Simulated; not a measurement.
# Ag2Ga2Se3S, r2SCAN: a self-consistent calculation at fixed positions

Program: an electronic-structure code (development build), plane waves with its own PAW datasets. The cell is a crystal's, with a point defect. It was generated, and needn't be a real material.

## Input

Lengths are in Å, energies in eV and positions fractional. Keys for the starting density, mixing and convergence are left out.

```yaml
crystal:
  lattice:
    - [-0.006651, 5.984275, 0.058142]
    - [5.995549, -0.006651, -0.030619]
    - [3.022254, 2.936012, -5.439988]
  atoms:
    - { symbol: Ag, position: [0.036282, 0.979763, 0.001321] }
    - { symbol: Ag, position: [0.755162, 0.263693, 0.479941] }
    - { symbol: Ga, position: [0.5002, 0.520565, 0.986448] }
    - { symbol: Ga, position: [0.252866, 0.7683, 0.480259] }
    - { symbol: Se, position: [0.402334, 0.443229, 0.723143] }
    - { symbol: Se, position: [0.584131, 0.148492, 0.252434] }
    - { symbol: Se, position: [0.875954, 0.825723, 0.755209] }
    - { symbol: S, position: [0.163096, 0.648167, 0.260231] }
kpoints:
  mp_grid: { grid: [4, 4, 4], shift: [0.0, 0.0, 0.0] }
magnetization:
  spin_polarized: false
scf:
  occupations: { method: gaussian, width: 0.0107 }
  lower_state_search: "off"
hamiltonian:
  pseudopotentials: { kind: paw }
  xc: r2scan
total_charge: 1
basis:
  ecutwfc: 500
```

## Result

- Free energy: -40139.3119 eV per cell, -5017.4140 eV per atom (its zero depends on the PAW datasets)
- Energy extrapolated to zero smearing: -40139.3115 eV per cell
- Valence electrons: 117
- k-points at the start of the run: 36
- Spin: not polarised

Electrons near each atom are the smooth valence density's integral over a sphere (radii in Å: Ag 1.40, Ga 1.40, Se 1.40, S 1.32). The spheres may overlap, only waves up to 11 Å⁻¹ are summed, and the values aren't ionic charges.

| Atom | Electrons |
|---|---|
| Ag 1 | 17.92 |
| Ag 2 | 17.94 |
| Ga 3 | 12.11 |
| Ga 4 | 12.24 |
| Se 5 | 15.05 |
| Se 6 | 15.05 |
| Se 7 | 15.08 |
| S 8 | 5.37 |

Long-wave Fourier components of the smooth valence density, as its integral over the cell times exp(-iG·r), in electrons:

| h k l | d, Å | Re | Im |
|---|---|---|---|
| 0 0 1 | 5.453 | -2.24 | 6.51 |
| 1 0 0 | 5.289 | -5.95 | 6.39 |
| 0 1 1 | 5.276 | -8.02 | -3.23 |
| 0 1 0 | 5.231 | 3.95 | -1.70 |
| 1 0 1 | 5.203 | 8.64 | 0.14 |
| 1 -1 0 | 4.239 | 8.04 | -11.3 |
| 1 1 1 | 4.231 | -7.86 | -0.72 |
| 1 -1 -1 | 3.381 | 47.9 | -42.1 |
| 1 1 0 | 3.353 | 48.8 | 29.7 |
| 1 1 2 | 3.332 | 44.8 | -35.0 |
| 1 -1 1 | 3.313 | 39.6 | 36.7 |
| 1 0 -1 | 3.134 | 2.93 | -11.6 |
| 0 1 2 | 3.123 | 2.53 | 1.59 |
| 0 1 -1 | 3.095 | 19.1 | 18.6 |

This state isn't known to be the ground state.
